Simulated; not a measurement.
# Cu6P2Se8, r2SCAN: a self-consistent calculation at fixed positions

Program: an electronic-structure code (development build), plane waves with its own PAW datasets. The cell is a slab in vacuum. It was generated, and needn't be a real material.

## Input

Lengths are in Å, energies in eV and positions fractional. Keys for the starting density, mixing and convergence are left out.

```yaml
crystal:
  lattice:
    - [10.08663, 0.0, 0.0]
    - [0.110993, 6.416129, 0.0]
    - [0.0, 0.0, 19.8103605]
  atoms:
    - { symbol: Cu, position: [0.64172, 0.521702, 0.59307017] }
    - { symbol: Cu, position: [0.20885, 0.963896, 0.54589809] }
    - { symbol: Cu, position: [0.840323, 0.98471, 0.60818162] }
    - { symbol: Cu, position: [0.011662, 0.48123, 0.53194197] }
    - { symbol: Cu, position: [0.560569, 0.031611, 0.48233845] }
    - { symbol: Cu, position: [0.71796, 0.521316, 0.39181839] }
    - { symbol: P, position: [0.924663, 0.006169, 0.4249803] }
    - { symbol: P, position: [0.352845, 0.505945, 0.4680006] }
    - { symbol: Se, position: [0.928499, 0.397025, 0.42195768] }
    - { symbol: Se, position: [0.330942, 0.880172, 0.47418858] }
    - { symbol: Se, position: [0.609966, 0.870045, 0.58540507] }
    - { symbol: Se, position: [0.1932, 0.379964, 0.54572664] }
    - { symbol: Se, position: [0.861785, 0.387003, 0.60529243] }
    - { symbol: Se, position: [0.998396, 0.864431, 0.52184881] }
    - { symbol: Se, position: [0.566799, 0.386822, 0.48969444] }
    - { symbol: Se, position: [0.723596, 0.899369, 0.39594483] }
kpoints:
  mp_grid: { grid: [2, 3, 1], shift: [0.5, 0.0, 0.0] }
magnetization:
  spin_polarized: false
scf:
  occupations: { method: fermi_dirac }
hamiltonian:
  pseudopotentials: { kind: paw }
  xc: r2scan
basis:
  ecutwfc: 500
efield:
  axis: 3
  dipole_correction: true
  amplitude: 0.138
```

## Result

- Free energy: -85126.2228 eV per cell, -5320.3889 eV per atom (its zero depends on the PAW datasets)
- Energy extrapolated to zero smearing: -85126.0524 eV per cell
- Valence electrons: 252
- k-points at the start of the run: 3
- Spin: not polarised

Electrons near each atom are the smooth valence density's integral over a sphere (radii in Å: Cu 1.40, P 1.39, Se 1.40). The spheres may overlap, only waves up to 11 Å⁻¹ are summed, and the values aren't ionic charges.

| Atom | Electrons |
|---|---|
| Cu 1 | 18.53 |
| Cu 2 | 19.03 |
| Cu 3 | 18.21 |
| Cu 4 | 19.40 |
| Cu 5 | 18.61 |
| Cu 6 | 18.33 |
| P 7 | 4.50 |
| P 8 | 4.35 |
| Se 9 | 14.97 |
| Se 10 | 15.48 |
| Se 11 | 15.08 |
| Se 12 | 15.50 |
| Se 13 | 15.10 |
| Se 14 | 15.24 |
| Se 15 | 15.16 |
| Se 16 | 15.11 |

Long-wave Fourier components of the smooth valence density, as the integral over the cell of the density times exp(-iG·r), in electrons:

| h k l | d, Å | Re | Im |
|---|---|---|---|
| 0 0 1 | 19.810 | -224 | 18.0 |
| 1 0 0 | 10.085 | 10.6 | 56.0 |
| 0 0 2 | 9.905 | 153 | -31.1 |
| 1 0 1 | 8.988 | -6.04 | -31.1 |
| 1 0 -1 | 8.988 | -10.7 | -47.9 |
| 1 0 2 | 7.067 | -2.66 | -16.9 |
| 1 0 -2 | 7.067 | 8.19 | 13.1 |
| 0 0 3 | 6.604 | -67.1 | 36.4 |
| 0 1 0 | 6.416 | -2.83 | 7.20 |
| 0 1 1 | 6.104 | 2.38 | -1.02 |
| 0 1 -1 | 6.104 | -1.13 | -10.5 |
| 1 0 3 | 5.524 | 13.5 | 66.8 |
| 1 0 -3 | 5.524 | -5.96 | 28.3 |
| 1 1 0 | 5.456 | -17.5 | -30.2 |

This state isn't known to be the ground state.
